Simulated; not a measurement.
# BaYCo2Be5, PBE: a self-consistent calculation at fixed positions

Program: an electronic-structure code (development build), plane waves with its own PAW datasets. The cell is a known structure type with other elements put in, at an estimated volume. It was generated, and needn't be a real material.

## Input

Lengths are in Å, energies in eV and positions fractional. Keys for the starting density, mixing and convergence are left out.

```yaml
crystal:
  lattice:
    - [3.880483, 0.0, 0.0]
    - [0.0, 3.880483, 0.0]
    - [0.0, 0.0, 7.479725]
  atoms:
    - { symbol: Ba, position: [0.0, 0.0, 0.0] }
    - { symbol: "Y", position: [0.0, 0.0, 0.5] }
    - { symbol: Co, position: [0.5, 0.5, 0.2593] }
    - { symbol: Co, position: [0.5, 0.5, 0.7407] }
    - { symbol: Be, position: [0.5, 0.5, 0.0] }
    - { symbol: Be, position: [0.0, 0.5, 0.3122] }
    - { symbol: Be, position: [0.5, 0.0, 0.3122] }
    - { symbol: Be, position: [0.0, 0.5, 0.6878] }
    - { symbol: Be, position: [0.5, 0.0, 0.6878] }
kpoints:
  mp_grid: { grid: [5, 5, 3], shift: [0.5, 0.5, 0.0] }
magnetization:
  spin_polarized: false
scf:
  occupations: { method: fermi_dirac }
  lower_state_search: "off"
hamiltonian:
  pseudopotentials: { kind: paw }
  xc: pbe
basis:
  ecutwfc: 420
```

## Result

- Free energy: -20507.6156 eV per cell, -2278.6240 eV per atom (its zero depends on the PAW datasets)
- Energy extrapolated to zero smearing: -20507.5387 eV per cell
- Valence electrons: 65
- k-points at the start of the run: 12
- Spin: not polarised

Electrons near each atom are the smooth valence density's integral over a sphere (radii in Å: Ba 1.40, Y 1.40, Co 1.39, Be 1.31). The spheres may overlap, only waves up to 11 Å⁻¹ are summed, and the values aren't ionic charges.

| Atom | Electrons |
|---|---|
| Ba 1 | 7.60 |
| Y 2 | 9.50 |
| Co 3 | 17.38 |
| Co 4 | 17.38 |
| Be 5 | 2.68 |
| Be 6 | 2.66 |
| Be 7 | 2.66 |
| Be 8 | 2.66 |
| Be 9 | 2.66 |

Long-wave Fourier components of the smooth valence density, as its integral over the cell times exp(-iG·r), in electrons:

| h k l | d, Å | Re | Im |
|---|---|---|---|
| 0 0 1 | 7.480 | -4.11 | 0.00 |
| 0 1 0 | 3.881 | -17.3 | 0.00 |
| 1 0 0 | 3.881 | -17.3 | 0.00 |
| 0 0 2 | 3.740 | -18.0 | 0.00 |
| 0 1 1 | 3.445 | -1.08 | 0.00 |
| 0 1 -1 | 3.445 | -1.08 | 0.00 |
| 1 0 1 | 3.445 | -1.08 | 0.00 |
| 1 0 -1 | 3.445 | -1.08 | 0.00 |
| 1 1 0 | 2.744 | 30.3 | 0.00 |
| 1 -1 0 | 2.744 | 30.3 | 0.00 |
| 0 1 2 | 2.693 | 30.5 | 0.00 |
| 0 1 -2 | 2.693 | 30.5 | 0.00 |
| 1 0 2 | 2.693 | 30.5 | 0.00 |
| 1 0 -2 | 2.693 | 30.5 | 0.00 |

This state isn't known to be the ground state.
